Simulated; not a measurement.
# Cu2P2Na4, PBE: a self-consistent calculation at fixed positions

Program: an electronic-structure code (development build), plane waves with its own PAW datasets. The cell is strained, with displaced atoms. It was generated, and needn't be a real material.

## Input

Lengths are in Å, energies in eV and positions fractional. Keys for the starting density, mixing and convergence are left out.

```yaml
crystal:
  lattice:
    - [4.637964, 3.702716, 0.064226]
    - [4.33961, -3.332125, -0.00554]
    - [-0.035875, -0.052974, -5.298147]
  atoms:
    - { symbol: Cu, position: [0.503486, 0.500401, 0.999271] }
    - { symbol: Cu, position: [0.50417, 0.493211, 0.502492] }
    - { symbol: P, position: [0.235153, 0.755941, 0.739339] }
    - { symbol: P, position: [0.758902, 0.244345, 0.2466] }
    - { symbol: Na, position: [0.688547, 0.965377, 0.756961] }
    - { symbol: Na, position: [0.314635, 0.032417, 0.249266] }
    - { symbol: Na, position: [0.971413, 0.68775, 0.242889] }
    - { symbol: Na, position: [0.0286, 0.319796, 0.756383] }
kpoints:
  mp_grid: { grid: [3, 4, 4], shift: [0.5, 0.0, 0.5] }
magnetization:
  spin_polarized: false
scf:
  occupations: { method: fermi_dirac }
  lower_state_search: "off"
hamiltonian:
  pseudopotentials: { kind: paw }
  xc: pbe
basis:
  ecutwfc: 420
```

## Result

- Free energy: -20710.3653 eV per cell, -2588.7957 eV per atom (its zero depends on the PAW datasets)
- Energy extrapolated to zero smearing: -20710.3650 eV per cell
- Valence electrons: 84
- k-points at the start of the run: 24
- Spin: not polarised

Electrons near each atom are the smooth valence density's integral over a sphere (radii in Å: Cu 1.40, P 1.39, Na 1.40). The spheres may overlap, only waves up to 11 Å⁻¹ are summed, and the values aren't ionic charges.

| Atom | Electrons |
|---|---|
| Cu 1 | 18.71 |
| Cu 2 | 18.67 |
| P 3 | 4.50 |
| P 4 | 4.58 |
| Na 5 | 8.26 |
| Na 6 | 8.26 |
| Na 7 | 8.26 |
| Na 8 | 8.26 |

Long-wave Fourier components of the smooth valence density, as the integral over the cell of the density times exp(-iG·r), in electrons:

| h k l | d, Å | Re | Im |
|---|---|---|---|
| 1 0 0 | 5.760 | -24.9 | 0.91 |
| 0 1 0 | 5.311 | -25.2 | -0.43 |
| 0 0 1 | 5.297 | 0.87 | 0.34 |
| 1 1 0 | 4.477 | 22.9 | 0.21 |
| 1 0 -1 | 3.945 | 5.52 | 0.54 |
| 1 0 1 | 3.854 | -4.73 | 0.38 |
| 0 1 1 | 3.764 | 4.83 | -0.09 |
| 0 1 -1 | 3.737 | -4.72 | 1.23 |
| 1 -1 0 | 3.508 | 20.1 | -1.51 |
| 1 1 -1 | 3.440 | -0.54 | -0.44 |
| 1 1 1 | 3.399 | -0.71 | -0.31 |
| 1 -1 -1 | 2.951 | 25.3 | 0.73 |
| 1 -1 1 | 2.899 | -25.3 | 1.16 |
| 2 0 0 | 2.880 | 28.4 | -1.32 |

This state isn't known to be the ground state.
